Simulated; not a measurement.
# HfLi2F6, r2SCAN: a self-consistent calculation at fixed positions

Program: an electronic-structure code (development build), plane waves with its own PAW datasets. The cell is a crystal's, with a point defect. It was generated, and needn't be a real material.

## Input

Lengths are in Å, energies in eV and positions fractional. Keys for the starting density, mixing and convergence are left out.

```yaml
crystal:
  lattice:
    - [2.579969, 4.367864, 0.112221]
    - [-2.644279, 4.404993, 0.056483]
    - [0.052041, 0.090943, 4.809593]
  atoms:
    - { symbol: Hf, position: [0.986757, 0.952409, 0.054436] }
    - { symbol: Li, position: [0.337202, 0.304673, 0.53378] }
    - { symbol: F, position: [0.671853, 0.615608, 0.487266] }
    - { symbol: F, position: [0.96654, 0.363507, 0.22698] }
    - { symbol: F, position: [0.658579, 0.028352, 0.256949] }
    - { symbol: F, position: [0.318599, 0.655742, 0.274251] }
    - { symbol: Li, position: [0.670483, 0.317387, 0.761419] }
    - { symbol: F, position: [0.289597, 0.045364, 0.744769] }
    - { symbol: F, position: [0.978746, 0.724463, 0.745445] }
kpoints:
  mp_grid: { grid: [4, 4, 4], shift: [0.0, 0.5, 0.0] }
magnetization:
  spin_polarized: false
scf:
  occupations: { method: fermi_dirac }
  lower_state_search: "off"
hamiltonian:
  pseudopotentials: { kind: paw }
  xc: r2scan
total_charge: -2
basis:
  ecutwfc: 500
```

## Result

- Free energy: -20990.3431 eV per cell, -2332.2603 eV per atom (its zero depends on the PAW datasets)
- Energy extrapolated to zero smearing: -20990.3266 eV per cell
- Valence electrons: 76
- k-points at the start of the run: 32
- Spin: not polarised

Electrons near each atom are the smooth valence density's integral over a sphere (radii in Å: Hf 1.40, Li 1.40, F 0.96). The spheres may overlap, only waves up to 11 Å⁻¹ are summed, and the values aren't ionic charges.

| Atom | Electrons |
|---|---|
| Hf 1 | 25.02 |
| Li 2 | 3.50 |
| F 3 | 6.81 |
| F 4 | 6.76 |
| F 5 | 6.93 |
| F 6 | 6.83 |
| Li 7 | 3.34 |
| F 8 | 6.78 |
| F 9 | 6.82 |

Long-wave Fourier components of the smooth valence density, as its integral over the cell times exp(-iG·r), in electrons:

| h k l | d, Å | Re | Im |
|---|---|---|---|
| 0 0 1 | 4.806 | 11.1 | -11.0 |
| 0 1 0 | 4.517 | 17.3 | 9.94 |
| 1 0 0 | 4.458 | 20.5 | 3.27 |
| 1 1 0 | 4.384 | 14.5 | 5.22 |
| 1 0 1 | 3.332 | 27.3 | -3.83 |
| 1 1 1 | 3.303 | 19.9 | 0.62 |
| 0 1 1 | 3.293 | 20.8 | 0.73 |
| 0 1 -1 | 3.290 | 21.2 | 1.43 |
| 1 0 -1 | 3.208 | 16.9 | 1.89 |
| 1 1 -1 | 3.179 | 15.5 | 18.6 |
| 1 -1 0 | 2.611 | 10.6 | -5.79 |
| 1 2 0 | 2.567 | 2.95 | 19.3 |
| 2 1 0 | 2.534 | 8.35 | 4.43 |
| 0 0 2 | 2.403 | -7.38 | -9.04 |

This state isn't known to be the ground state.
